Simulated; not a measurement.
# FeSnAg2S4, r2SCAN +U: a self-consistent calculation at fixed positions

Program: an electronic-structure code (development build), plane waves with its own PAW datasets. The cell matches entry 1008963 of the Crystallography Open Database, at 1.032 times its volume per atom.

## Input

Lengths are in Å, energies in eV and positions fractional. Keys for the starting density, mixing and convergence are left out.

```yaml
crystal:
  lattice:
    - [-2.90046428, 2.90046428, 5.53816873]
    - [2.90046428, -2.90046428, 5.53816873]
    - [2.90046428, 2.90046428, -5.53816873]
  atoms:
    - { symbol: Fe, position: [0.0, 0.0, 0.0] }
    - { symbol: Sn, position: [0.5, 0.5, 0.0] }
    - { symbol: Ag, position: [0.25, 0.75, 0.5] }
    - { symbol: Ag, position: [0.75, 0.25, 0.5] }
    - { symbol: S, position: [0.377, 0.377, 0.49] }
    - { symbol: S, position: [0.623, 0.113, 0.0] }
    - { symbol: S, position: [0.887, 0.887, 0.51] }
    - { symbol: S, position: [0.113, 0.623, 0.0] }
kpoints:
  mp_grid: { grid: [4, 4, 5], shift: [0.5, 0.5, 0.0] }
magnetization:
  spin_polarized: true
scf:
  occupations: { method: fermi_dirac }
hamiltonian:
  pseudopotentials: { kind: paw }
  xc: r2scan
  hubbard:
    projectors: all-electron-ortho-atomic
    sites: [{ species: Fe, l: d, u: 4.85, j: 0.88 }]
basis:
  ecutwfc: 500
```

## Result

- Free energy: -29357.1332 eV per cell, -3669.6416 eV per atom (its zero depends on the PAW datasets)
- Energy extrapolated to zero smearing: -29357.1299 eV per cell
- Valence electrons: 92
- k-points at the start of the run: 26
- Spin: collinear
- Total spin moment of the cell: about 4.0 μB

Electrons near each atom are the smooth valence density's integral over a sphere (radii in Å: Fe 1.40, Sn 1.40, Ag 1.40, S 1.32). The spheres may overlap, only waves up to 11 Å⁻¹ are summed, and the values aren't ionic charges. The spin moments are the program's own, from other spheres that don't overlap.

| Atom | Electrons | Spin moment, μB |
|---|---|---|
| Fe 1 | 14.96 | 3.58 |
| Sn 2 | 12.10 | 0.00 |
| Ag 3 | 18.24 | 0.02 |
| Ag 4 | 18.24 | 0.02 |
| S 5 | 5.41 | 0.02 |
| S 6 | 5.41 | 0.02 |
| S 7 | 5.41 | 0.02 |
| S 8 | 5.41 | 0.02 |

Eigenvalues of the Hubbard occupation matrices (spin up; spin down):

- Fe 1 3d: 0.99 0.99 0.99 1.00 1.00; 0.05 0.05 0.05 0.15 0.97

Long-wave Fourier components of the smooth valence density, as its integral over the cell times exp(-iG·r), in electrons:

| h k l | d, Å | Re | Im |
|---|---|---|---|
| 1 1 -1 | 5.538 | -9.38 | 0.00 |
| 0 1 0 | 5.139 | 3.14 | 0.00 |
| 0 1 -1 | 5.139 | 3.14 | 0.00 |
| 1 0 0 | 5.139 | 3.14 | 0.00 |
| 1 0 -1 | 5.139 | 3.14 | 0.00 |
| 0 0 1 | 4.102 | -7.31 | 0.00 |
| 1 -1 0 | 4.102 | -7.31 | 0.00 |
| 0 2 -1 | 3.296 | 47.4 | -12.2 |
| 1 1 0 | 3.296 | 47.4 | 12.2 |
| 1 1 -2 | 3.296 | 47.4 | 12.2 |
| 2 0 -1 | 3.296 | 47.4 | -12.2 |
| 1 2 -1 | 3.115 | 2.93 | 0.00 |
| 1 2 -2 | 3.115 | 2.93 | 0.00 |
| 2 1 -1 | 3.115 | 2.93 | 0.00 |

This state isn't known to be the ground state.
